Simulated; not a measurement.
# Co3IrV2Ga2, a composed functional: a self-consistent calculation at fixed positions

Program: an electronic-structure code (development build), plane waves with its own PAW datasets. The cell is a crystal's, with a point defect. It was generated, and needn't be a real material.

## Input

Lengths are in Å, energies in eV and positions fractional. Keys for the starting density, mixing and convergence are left out.

```yaml
crystal:
  lattice:
    - [-2.862923, 0.004326, 2.781636]
    - [2.910377, 0.003303, 2.82909]
    - [-0.001023, 5.746783, 0.007629]
  atoms:
    - { symbol: Co, position: [0.006981, 0.514898, 0.243857] }
    - { symbol: Co, position: [0.487734, 0.970904, 0.741584] }
    - { symbol: Ir, position: [0.010141, 0.432154, 0.747051] }
    - { symbol: Co, position: [0.497605, 0.991408, 0.271633] }
    - { symbol: V, position: [0.0041, 0.987983, 0.501536] }
    - { symbol: V, position: [0.521086, 0.509432, 0.946685] }
    - { symbol: Ga, position: [0.020904, 0.001308, 0.007264] }
    - { symbol: Ga, position: [0.464824, 0.503214, 0.527735] }
kpoints:
  mp_grid: { grid: [5, 5, 3], shift: [0.5, 0.0, 0.0] }
magnetization:
  spin_polarized: false
scf:
  occupations: { method: fermi_dirac }
  lower_state_search: "off"
hamiltonian:
  pseudopotentials: { kind: paw }
  xc:
    exchange: { pbe: { weight: 1.0, kappa: 0.472, mu: 0.2066 } }
    correlation: { pbe: { weight: 1.0, beta: 0.0703 } }
basis:
  ecutwfc: 420
```

## Result

- Free energy: -40588.5178 eV per cell, -5073.5647 eV per atom (its zero depends on the PAW datasets)
- Energy extrapolated to zero smearing: -40588.3661 eV per cell
- Valence electrons: 120
- k-points at the start of the run: 38
- Spin: not polarised

Electrons near each atom are the smooth valence density's integral over a sphere (radii in Å: Co 1.39, Ir 1.40, V 1.40, Ga 1.40). The spheres may overlap, only waves up to 11 Å⁻¹ are summed, and the values aren't ionic charges.

| Atom | Electrons |
|---|---|
| Co 1 | 16.93 |
| Co 2 | 17.46 |
| Ir 3 | 16.84 |
| Co 4 | 16.96 |
| V 5 | 12.87 |
| V 6 | 13.03 |
| Ga 7 | 12.80 |
| Ga 8 | 13.12 |

Long-wave Fourier components of the smooth valence density, as its integral over the cell times exp(-iG·r), in electrons:

| h k l | d, Å | Re | Im |
|---|---|---|---|
| 0 0 1 | 5.747 | -3.06 | 4.42 |
| 0 1 0 | 4.057 | 2.69 | 1.01 |
| 1 0 0 | 3.990 | -1.60 | -5.34 |
| 0 1 1 | 3.317 | 2.69 | -2.32 |
| 0 1 -1 | 3.312 | -5.03 | 1.27 |
| 1 0 1 | 3.281 | 5.08 | -5.13 |
| 1 0 -1 | 3.274 | 3.36 | 9.59 |
| 1 -1 0 | 2.886 | -11.8 | 5.36 |
| 0 0 2 | 2.873 | -14.5 | 1.76 |
| 1 1 0 | 2.805 | -11.7 | -6.26 |
| 1 -1 1 | 2.580 | -3.80 | 4.66 |
| 1 -1 -1 | 2.579 | 7.36 | -10.6 |
| 1 1 1 | 2.523 | 8.31 | 3.30 |
| 1 1 -1 | 2.518 | -5.25 | -11.4 |

This state isn't known to be the ground state.
